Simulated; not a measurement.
# Si4Re4La2, PBEsol: a self-consistent calculation at fixed positions

Program: an electronic-structure code (development build), plane waves with its own PAW datasets. The cell is a slab in vacuum. It was generated, and needn't be a real material.

## Input

Lengths are in Å, energies in eV and positions fractional. Keys for the starting density, mixing and convergence are left out.

```yaml
crystal:
  lattice:
    - [12.470653, 0.0, 0.0]
    - [-0.684414, -4.075554, 0.0]
    - [0.0, 0.0, 19.89213503]
  atoms:
    - { symbol: Si, position: [0.151475, 0.840488, 0.53518718] }
    - { symbol: Si, position: [0.552762, 0.999867, 0.5591394] }
    - { symbol: Re, position: [0.451037, 0.454404, 0.523996] }
    - { symbol: Re, position: [0.264135, 0.354749, 0.57269544] }
    - { symbol: Re, position: [0.551102, 0.046801, 0.44007393] }
    - { symbol: Re, position: [0.347954, 0.9769, 0.48467119] }
    - { symbol: La, position: [0.147318, 0.396151, 0.42730456] }
    - { symbol: La, position: [0.721202, 0.632873, 0.50613416] }
    - { symbol: Si, position: [0.00867, 0.747743, 0.46986775] }
    - { symbol: Si, position: [0.897678, 0.251279, 0.42811416] }
kpoints:
  mp_grid: { grid: [2, 5, 1], shift: [0.5, 0.5, 0.0] }
magnetization:
  spin_polarized: false
scf:
  occupations: { method: fermi_dirac, width: 0.0274 }
  lower_state_search: "off"
hamiltonian:
  pseudopotentials: { kind: paw }
  xc: pbesol
efield:
  axis: 3
  dipole_correction: true
basis:
  ecutwfc: 420
```

## Result

- Free energy: -57744.9045 eV per cell, -5774.4905 eV per atom (its zero depends on the PAW datasets)
- Energy extrapolated to zero smearing: -57744.8859 eV per cell
- Valence electrons: 98
- k-points at the start of the run: 5
- Spin: not polarised

Electrons near each atom are the smooth valence density's integral over a sphere (radii in Å: Si 1.40, Re 1.40, La 1.40). The spheres may overlap, only waves up to 11 Å⁻¹ are summed, and the values aren't ionic charges.

| Atom | Electrons |
|---|---|
| Si 1 | 3.66 |
| Si 2 | 3.54 |
| Re 3 | 13.94 |
| Re 4 | 13.54 |
| Re 5 | 13.51 |
| Re 6 | 13.78 |
| La 7 | 8.38 |
| La 8 | 8.19 |
| Si 9 | 3.56 |
| Si 10 | 3.02 |

Long-wave Fourier components of the smooth valence density, as its integral over the cell times exp(-iG·r), in electrons:

| h k l | d, Å | Re | Im |
|---|---|---|---|
| 0 0 1 | 19.892 | -91.4 | -2.56 |
| 1 0 0 | 12.298 | -27.4 | -23.8 |
| 1 0 1 | 10.461 | 31.4 | 19.5 |
| 1 0 -1 | 10.461 | 21.8 | 24.1 |
| 0 0 2 | 9.946 | 73.7 | 4.25 |
| 1 0 2 | 7.734 | -32.5 | -12.5 |
| 1 0 -2 | 7.734 | -16.0 | -19.9 |
| 0 0 3 | 6.631 | -50.4 | -4.67 |
| 2 0 0 | 6.149 | -0.65 | 1.15 |
| 2 0 1 | 5.875 | -4.13 | -8.76 |
| 2 0 -1 | 5.875 | 4.70 | 4.72 |
| 1 0 3 | 5.837 | 30.2 | 5.24 |
| 1 0 -3 | 5.837 | 11.0 | 12.6 |
| 2 0 2 | 5.230 | 8.43 | 16.0 |

This state isn't known to be the ground state.
